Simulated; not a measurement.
# N2Nb2Cr2, HSE06: a self-consistent calculation at fixed positions

Program: an electronic-structure code (development build), plane waves with its own PAW datasets. The cell matches entry 1528599 of the Crystallography Open Database, at 1.050 times its volume per atom.

## Input

Lengths are in Å, energies in eV and positions fractional. Keys for the starting density, mixing and convergence are left out.

```yaml
crystal:
  lattice:
    - [3.086752, 0.0, 0.0]
    - [0.0, 3.086752, 0.0]
    - [0.0, 0.0, 7.51208]
  atoms:
    - { symbol: "N", position: [0.0, 0.5, 0.35] }
    - { symbol: "N", position: [0.5, 0.0, 0.65] }
    - { symbol: Nb, position: [0.0, 0.5, 0.669], spin: -1.0 }
    - { symbol: Nb, position: [0.5, 0.0, 0.331], spin: 1.0 }
    - { symbol: Cr, position: [0.0, 0.5, 0.088], spin: 3.0 }
    - { symbol: Cr, position: [0.5, 0.0, 0.912], spin: -3.0 }
kpoints:
  mp_grid: { grid: [6, 6, 3], shift: [0, 0, 0] }
magnetization:
  spin_polarized: true
scf:
  occupations: { method: fermi_dirac }
hamiltonian:
  pseudopotentials: { kind: paw }
  xc: hse06
basis:
  ecutwfc: 420
```

## Result

- Free energy: -16633.3955 eV per cell, -2772.2326 eV per atom (its zero depends on the PAW datasets)
- Energy extrapolated to zero smearing: -16633.3592 eV per cell
- Valence electrons: 64
- k-points at the start of the run: 20
- Spin: collinear
- Total spin moment of the cell: about 0.0 μB

Electrons near each atom are the smooth valence density's integral over a sphere (radii in Å: N 1.02, Nb 1.40, Cr 1.40). The spheres may overlap, only waves up to 11 Å⁻¹ are summed, and the values aren't ionic charges. The spin moments are the program's own, from other spheres that don't overlap.

| Atom | Electrons | Spin moment, μB |
|---|---|---|
| N 1 | 5.11 | 0.01 |
| N 2 | 5.11 | -0.01 |
| Nb 3 | 11.54 | 0.40 |
| Nb 4 | 11.54 | -0.40 |
| Cr 5 | 13.74 | 2.12 |
| Cr 6 | 13.74 | -2.12 |

Long-wave Fourier components of the smooth valence density, as its integral over the cell times exp(-iG·r), in electrons:

| h k l | d, Å | Re | Im |
|---|---|---|---|
| 0 0 1 | 7.512 | 5.45 | 0.00 |
| 0 0 2 | 3.756 | -1.62 | 0.00 |
| 0 1 1 | 2.855 | 0.00 | 3.63 |
| 0 1 -1 | 2.855 | 0.00 | -3.63 |
| 1 0 1 | 2.855 | 0.00 | -3.63 |
| 1 0 -1 | 2.855 | 0.00 | 3.63 |
| 0 0 3 | 2.504 | 14.6 | 0.00 |
| 0 1 2 | 2.385 | 0.00 | 17.2 |
| 0 1 -2 | 2.385 | 0.00 | -17.2 |
| 1 0 2 | 2.385 | 0.00 | -17.2 |
| 1 0 -2 | 2.385 | 0.00 | 17.2 |
| 1 1 0 | 2.183 | -27.8 | 0.00 |
| 1 -1 0 | 2.183 | -27.8 | 0.00 |
| 1 1 1 | 2.096 | -5.14 | 0.00 |

This state isn't known to be the ground state. A hybrid can settle in a wrong state on a partly filled d or f shell, so these values are doubtful.
